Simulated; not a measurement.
# RuCl2, a composed functional: a self-consistent calculation at fixed positions

Program: an electronic-structure code (development build), plane waves with its own PAW datasets. The cell is a known structure type with other elements put in, then strained and with its atoms displaced. It was generated, and needn't be a real material.

## Input

Lengths are in Å, energies in eV and positions fractional. Keys for the starting density, mixing and convergence are left out.

```yaml
crystal:
  lattice:
    - [1.768746, 2.989424, 0.021334]
    - [-1.715975, 2.958956, 0.017303]
    - [0.00677, 0.03746, 5.864117]
  atoms:
    - { symbol: Ru, position: [0.950057, 0.009397, 0.003468] }
    - { symbol: Cl, position: [0.323135, 0.346848, 0.245147] }
    - { symbol: Cl, position: [0.70991, 0.654796, 0.741422] }
kpoints:
  mp_grid: { grid: [6, 6, 3], shift: [0.5, 0.0, 0.0] }
magnetization:
  spin_polarized: false
scf:
  occupations: { method: gaussian, width: 0.1212 }
  lower_state_search: "off"
hamiltonian:
  pseudopotentials: { kind: paw }
  xc: { exchange: { pbe: 0.78, b88: 0.22 }, correlation: pbesol }
basis:
  ecutwfc: 420
```

## Result

- Free energy: -8057.3977 eV per cell, -2685.7992 eV per atom (its zero depends on the PAW datasets)
- Energy extrapolated to zero smearing: -8057.3977 eV per cell
- Valence electrons: 30
- k-points at the start of the run: 54
- Spin: not polarised

Electrons near each atom are the smooth valence density's integral over a sphere (radii in Å: Ru 1.40, Cl 1.28). The spheres may overlap, only waves up to 11 Å⁻¹ are summed, and the values aren't ionic charges.

| Atom | Electrons |
|---|---|
| Ru 1 | 15.04 |
| Cl 2 | 6.27 |
| Cl 3 | 6.25 |

Long-wave Fourier components of the smooth valence density, as its integral over the cell times exp(-iG·r), in electrons:

| h k l | d, Å | Re | Im |
|---|---|---|---|
| 0 0 1 | 5.864 | 13.7 | -0.29 |
| 1 0 0 | 3.030 | 6.82 | 3.27 |
| 0 1 0 | 2.984 | 5.69 | -0.54 |
| 1 1 0 | 2.974 | 5.33 | 2.85 |
| 0 0 2 | 2.932 | 2.84 | -1.02 |
| 1 0 1 | 2.701 | 2.87 | 2.90 |
| 1 0 -1 | 2.683 | 13.5 | 2.10 |
| 1 1 1 | 2.666 | 13.0 | 1.66 |
| 0 1 1 | 2.664 | 3.90 | -0.90 |
| 0 1 -1 | 2.654 | 13.2 | -0.52 |
| 1 1 -1 | 2.639 | 3.63 | 3.09 |
| 1 0 2 | 2.116 | 7.36 | 1.69 |
| 1 1 2 | 2.101 | 7.92 | 1.29 |
| 1 0 -2 | 2.098 | 6.95 | 2.02 |

This state isn't known to be the ground state.
